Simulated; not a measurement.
# Br4Be2CsCdCl3, a composed functional: a self-consistent calculation at fixed positions

Program: an electronic-structure code (development build), plane waves with its own PAW datasets. The cell is a stack of two films. It was generated, and needn't be a real material.

## Input

Lengths are in Å, energies in eV and positions fractional. Keys for the starting density, mixing and convergence are left out.

```yaml
crystal:
  lattice:
    - [5.470703, -0.018371, -0.00186]
    - [-0.018416, 5.448803, -0.294453]
    - [-0.003937, -0.621773, 11.552453]
  atoms:
    - { symbol: Br, position: [0.908839, 0.300093, 0.380571] }
    - { symbol: Br, position: [0.952134, 0.924234, 0.150516] }
    - { symbol: Br, position: [0.437324, 0.290406, 0.114448] }
    - { symbol: Br, position: [0.47775, 0.881084, 0.369938] }
    - { symbol: Be, position: [0.155741, 0.119686, 0.245912] }
    - { symbol: Be, position: [0.719292, 0.129066, 0.240178] }
    - { symbol: Cs, position: [0.509324, 0.807091, 0.869634] }
    - { symbol: Cd, position: [0.982105, 0.327806, 0.65505] }
    - { symbol: Cl, position: [0.001213, 0.325219, 0.87169] }
    - { symbol: Cl, position: [0.465428, 0.317067, 0.642292] }
    - { symbol: Cl, position: [0.962294, 0.854738, 0.658128] }
kpoints:
  mp_grid: { grid: [4, 4, 2], shift: [0.5, 0.5, 0.0] }
magnetization:
  spin_polarized: false
scf:
  occupations: { method: gaussian, width: 0.2924 }
  lower_state_search: "off"
hamiltonian:
  pseudopotentials: { kind: paw }
  xc: { exchange: r2scan, correlation: pbe }
basis:
  ecutwfc: 500
```

## Result

- Free energy: -28573.4409 eV per cell, -2597.5855 eV per atom (its zero depends on the PAW datasets)
- Energy extrapolated to zero smearing: -28573.4409 eV per cell
- Valence electrons: 82
- k-points at the start of the run: 16
- Spin: not polarised

Electrons near each atom are the smooth valence density's integral over a sphere (radii in Å: Br 1.40, Be 1.31, Cs 1.40, Cd 1.40, Cl 1.28). The spheres may overlap, only waves up to 11 Å⁻¹ are summed, and the values aren't ionic charges.

| Atom | Electrons |
|---|---|
| Br 1 | 6.24 |
| Br 2 | 6.47 |
| Br 3 | 6.13 |
| Br 4 | 6.07 |
| Be 5 | 2.30 |
| Be 6 | 2.38 |
| Cs 7 | 6.68 |
| Cd 8 | 18.45 |
| Cl 9 | 6.25 |
| Cl 10 | 6.22 |
| Cl 11 | 6.23 |

Long-wave Fourier components of the smooth valence density, as its integral over the cell times exp(-iG·r), in electrons:

| h k l | d, Å | Re | Im |
|---|---|---|---|
| 0 0 1 | 11.502 | -8.95 | 15.2 |
| 0 0 2 | 5.751 | -14.4 | -14.9 |
| 1 0 0 | 5.471 | 16.4 | 4.17 |
| 0 1 0 | 5.425 | 0.10 | -21.1 |
| 0 1 -1 | 5.124 | -4.68 | 20.0 |
| 1 0 -1 | 4.943 | -8.71 | -16.4 |
| 1 0 1 | 4.938 | -9.64 | 10.7 |
| 0 1 1 | 4.715 | 12.3 | -3.91 |
| 0 1 -2 | 4.177 | 14.2 | -0.73 |
| 1 0 -2 | 3.966 | -7.40 | 12.8 |
| 1 0 2 | 3.961 | -8.75 | -15.7 |
| 1 -1 0 | 3.865 | -5.54 | 15.7 |
| 1 1 0 | 3.839 | -5.54 | -13.9 |
| 0 0 3 | 3.834 | 16.2 | 3.41 |

This state isn't known to be the ground state.
